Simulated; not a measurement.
# Zr2TeC2, a composed functional: a self-consistent calculation at fixed positions

Program: an electronic-structure code (development build), plane waves with its own PAW datasets. The cell is a known structure type with other elements put in, at an estimated volume. It was generated, and needn't be a real material.

## Input

Lengths are in Å, energies in eV and positions fractional. Keys for the starting density, mixing and convergence are left out.

```yaml
crystal:
  lattice:
    - [-2.800434, 2.800434, 2.801054]
    - [2.800434, -2.800434, 2.801054]
    - [2.800434, 2.800434, -2.801054]
  atoms:
    - { symbol: Zr, position: [0.75, 0.25, 0.5] }
    - { symbol: Zr, position: [0.25, 0.75, 0.5] }
    - { symbol: Te, position: [0.5, 0.5, 0.0] }
    - { symbol: C, position: [0.89724, 0.89724, 0.0] }
    - { symbol: C, position: [0.10276, 0.10276, 0.0] }
kpoints:
  mp_grid: { grid: [3, 3, 3], shift: [0, 0, 0] }
magnetization:
  spin_polarized: false
scf:
  occupations: { method: gaussian, width: 0.0203 }
hamiltonian:
  pseudopotentials: { kind: paw }
  xc: { preset: r2scan0, exx: 0.337 }
basis:
  ecutwfc: 500
```

## Result

The hybrid ran on the mesh above. Its free energy and density were then corrected to a 5×5×5 mesh, by adding the change that an r2SCAN run showed between the two meshes.

- Free energy: -15878.9135 eV per cell, -3175.7827 eV per atom (its zero depends on the PAW datasets)
- Valence electrons: 48
- k-points at the start of the run: 6
- Spin: not polarised

Electrons near each atom are the smooth valence density's integral over a sphere (radii in Å: Zr 1.40, Te 1.40, C 1.06). The spheres may overlap, only waves up to 11 Å⁻¹ are summed, and the values aren't ionic charges.

| Atom | Electrons |
|---|---|
| Zr 1 | 10.03 |
| Zr 2 | 10.03 |
| Te 3 | 14.27 |
| C 4 | 4.54 |
| C 5 | 4.54 |

Long-wave Fourier components of the smooth valence density, as its integral over the cell times exp(-iG·r), in electrons:

| h k l | d, Å | Re | Im |
|---|---|---|---|
| 0 1 0 | 3.961 | -6.70 | 0.00 |
| 0 1 -1 | 3.961 | -6.70 | 0.00 |
| 1 0 0 | 3.961 | -6.70 | 0.00 |
| 1 0 -1 | 3.961 | -6.70 | 0.00 |
| 0 0 1 | 3.960 | 1.83 | 0.00 |
| 1 -1 0 | 3.960 | 1.83 | 0.00 |
| 1 1 -1 | 2.801 | -0.41 | 0.00 |
| 1 -1 1 | 2.800 | 24.0 | 0.00 |
| 1 -1 -1 | 2.800 | 24.0 | 0.00 |
| 0 2 -1 | 2.287 | 15.9 | 0.00 |
| 1 1 0 | 2.287 | 15.9 | 0.00 |
| 1 1 -2 | 2.287 | 15.9 | 0.00 |
| 2 0 -1 | 2.287 | 15.9 | 0.00 |
| 0 1 1 | 2.287 | -4.34 | 0.00 |

This state isn't known to be the ground state.
